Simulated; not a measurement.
# As3Te9Ba3Ru3O9, r2SCAN: a self-consistent calculation at fixed positions

Program: an electronic-structure code (development build), plane waves with its own PAW datasets. The cell is a stack of two films. It was generated, and needn't be a real material.

## Input

Lengths are in Å, energies in eV and positions fractional. Keys for the starting density, mixing and convergence are left out.

```yaml
crystal:
  lattice:
    - [5.572913, 0.142233, -0.012903]
    - [2.663278, -4.735467, 0.024872]
    - [-0.047858, -0.134158, 20.688274]
  atoms:
    - { symbol: As, position: [0.339769, 0.297229, 0.021678] }
    - { symbol: As, position: [0.647964, 0.675864, 0.219518] }
    - { symbol: As, position: [0.013202, 0.975506, 0.422075] }
    - { symbol: Te, position: [0.030372, 0.957364, 0.131444] }
    - { symbol: Te, position: [0.379541, 0.2745, 0.320611] }
    - { symbol: Te, position: [0.657848, 0.642293, 0.523901] }
    - { symbol: Te, position: [0.646647, 0.661339, 0.069395] }
    - { symbol: Te, position: [0.004183, 0.940027, 0.27935] }
    - { symbol: Te, position: [0.324889, 0.336426, 0.478795] }
    - { symbol: Te, position: [0.350958, 0.302576, 0.174286] }
    - { symbol: Te, position: [0.684883, 0.66498, 0.372891] }
    - { symbol: Te, position: [0.02284, 0.963281, 0.575562] }
    - { symbol: Ba, position: [0.980053, 0.5204, 0.676162] }
    - { symbol: Ru, position: [0.26782, 0.846235, 0.870233] }
    - { symbol: Ba, position: [0.971153, 0.485815, 0.934083] }
    - { symbol: Ba, position: [0.639841, 0.177625, 0.806495] }
    - { symbol: O, position: [0.47031, 0.98168, 0.689037] }
    - { symbol: O, position: [0.488931, 0.47126, 0.680276] }
    - { symbol: O, position: [0.980345, 0.972775, 0.685563] }
    - { symbol: Ru, position: [0.310944, 0.802261, 0.720784] }
    - { symbol: Ru, position: [0.640271, 0.152546, 0.647792] }
    - { symbol: O, position: [0.979404, 0.006562, 0.931526] }
    - { symbol: O, position: [0.485062, 0.984803, 0.93132] }
    - { symbol: O, position: [0.508555, 0.469414, 0.93235] }
    - { symbol: O, position: [0.657558, 0.641808, 0.810368] }
    - { symbol: O, position: [0.146625, 0.155947, 0.803354] }
    - { symbol: O, position: [0.150968, 0.61739, 0.806762] }
kpoints:
  mp_grid: { grid: [4, 4, 1], shift: [0.5, 0.5, 0.0] }
magnetization:
  spin_polarized: false
scf:
  occupations: { method: fermi_dirac }
  lower_state_search: "off"
hamiltonian:
  pseudopotentials: { kind: paw }
  xc: r2scan
basis:
  ecutwfc: 500
```

## Result

- Free energy: -118215.2443 eV per cell, -4378.3424 eV per atom (its zero depends on the PAW datasets)
- Energy extrapolated to zero smearing: -118214.8855 eV per cell
- Valence electrons: 321
- k-points at the start of the run: 8
- Spin: not polarised

Electrons near each atom are the smooth valence density's integral over a sphere (radii in Å: As 1.40, Te 1.40, Ba 1.40, Ru 1.40, O 0.95). The spheres may overlap, only waves up to 11 Å⁻¹ are summed, and the values aren't ionic charges.

| Atom | Electrons |
|---|---|
| As 1 | 13.68 |
| As 2 | 13.60 |
| As 3 | 13.62 |
| Te 4 | 13.90 |
| Te 5 | 13.91 |
| Te 6 | 13.97 |
| Te 7 | 13.90 |
| Te 8 | 13.94 |
| Te 9 | 13.88 |
| Te 10 | 13.93 |
| Te 11 | 13.91 |
| Te 12 | 14.24 |
| Ba 13 | 7.47 |
| Ru 14 | 15.16 |
| Ba 15 | 7.51 |
| Ba 16 | 7.42 |
| O 17 | 5.96 |
| O 18 | 6.03 |
| O 19 | 5.98 |
| Ru 20 | 16.39 |
| Ru 21 | 16.69 |
| O 22 | 5.56 |
| O 23 | 5.49 |
| O 24 | 5.48 |
| O 25 | 5.52 |
| O 26 | 5.57 |
| O 27 | 5.54 |

Long-wave Fourier components of the smooth valence density, as its integral over the cell times exp(-iG·r), in electrons:

| h k l | d, Å | Re | Im |
|---|---|---|---|
| 0 0 1 | 20.687 | -7.38 | 12.6 |
| 0 0 2 | 10.343 | -17.1 | -4.09 |
| 0 0 3 | 6.896 | 4.76 | -0.60 |
| 0 0 4 | 5.172 | -9.05 | 17.3 |
| 1 0 0 | 4.927 | -19.4 | -16.1 |
| 1 0 -1 | 4.804 | -20.8 | -13.6 |
| 0 1 0 | 4.802 | 21.1 | 18.1 |
| 1 0 1 | 4.782 | 0.93 | -21.1 |
| 1 1 0 | 4.713 | 19.7 | -0.70 |
| 0 1 1 | 4.691 | -15.6 | 10.1 |
| 0 1 -1 | 4.664 | -3.34 | -11.4 |
| 1 1 1 | 4.598 | -3.29 | 13.7 |
| 1 1 -1 | 4.593 | -18.5 | -33.2 |
| 1 0 -2 | 4.466 | -11.9 | 1.47 |

This state isn't known to be the ground state.
